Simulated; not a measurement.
# Ge5Au, a composed functional: a self-consistent calculation at fixed positions

Program: an electronic-structure code (development build), plane waves with its own PAW datasets. The cell is a known structure type with other elements put in, then strained and with its atoms displaced. It was generated, and needn't be a real material.

## Input

Lengths are in Å, energies in eV and positions fractional. Keys for the starting density, mixing and convergence are left out.

```yaml
crystal:
  lattice:
    - [0.022883, 3.69545, 3.998915]
    - [3.700647, 0.044331, 3.977467]
    - [3.69016, 3.663516, 0.054818]
  atoms:
    - { symbol: Ge, position: [0.632156, 0.621571, 0.629797] }
    - { symbol: Ge, position: [0.094651, 0.633301, 0.649467] }
    - { symbol: Ge, position: [0.608609, 0.618339, 0.148466] }
    - { symbol: Ge, position: [0.63146, 0.113268, 0.622346] }
    - { symbol: Au, position: [0.00888, 0.989645, 0.007511] }
    - { symbol: Ge, position: [0.263755, 0.241629, 0.243527] }
kpoints:
  mp_grid: { grid: [4, 4, 4], shift: [0.0, 0.0, 0.0] }
magnetization:
  spin_polarized: false
scf:
  occupations: { method: tetrahedron }
  lower_state_search: "off"
hamiltonian:
  pseudopotentials: { kind: paw }
  xc: { exchange: r2scan, correlation: pbe }
basis:
  ecutwfc: 500
```

## Result

- Free energy: -34668.3921 eV per cell, -5778.0654 eV per atom (its zero depends on the PAW datasets)
- Valence electrons: 89
- k-points at the start of the run: 36
- Spin: not polarised

Electrons near each atom are the smooth valence density's integral over a sphere (radii in Å: Ge 1.40, Au 1.40). The spheres may overlap, only waves up to 11 Å⁻¹ are summed, and the values aren't ionic charges.

| Atom | Electrons |
|---|---|
| Ge 1 | 13.00 |
| Ge 2 | 13.00 |
| Ge 3 | 13.02 |
| Ge 4 | 13.02 |
| Au 5 | 17.82 |
| Ge 6 | 12.63 |

Long-wave Fourier components of the smooth valence density, as its integral over the cell times exp(-iG·r), in electrons:

| h k l | d, Å | Re | Im |
|---|---|---|---|
| 1 1 1 | 4.387 | -0.60 | -6.04 |
| 1 0 0 | 4.353 | -0.91 | 5.45 |
| 0 1 0 | 4.320 | -0.15 | 6.24 |
| 0 0 1 | 4.306 | -0.61 | 4.20 |
| 1 1 0 | 3.960 | 2.73 | 0.52 |
| 0 1 1 | 3.684 | 0.95 | -0.63 |
| 1 0 1 | 3.657 | 1.96 | -0.89 |
| 2 1 1 | 2.714 | 19.8 | -1.44 |
| 1 2 1 | 2.709 | 19.8 | -0.26 |
| 1 0 -1 | 2.686 | 20.3 | -7.18 |
| 0 1 -1 | 2.660 | 19.5 | 0.45 |
| 1 1 2 | 2.599 | 19.0 | 0.71 |
| 1 -1 0 | 2.591 | 19.1 | -3.62 |
| 2 2 1 | 2.373 | 20.5 | -20.3 |

This state isn't known to be the ground state.
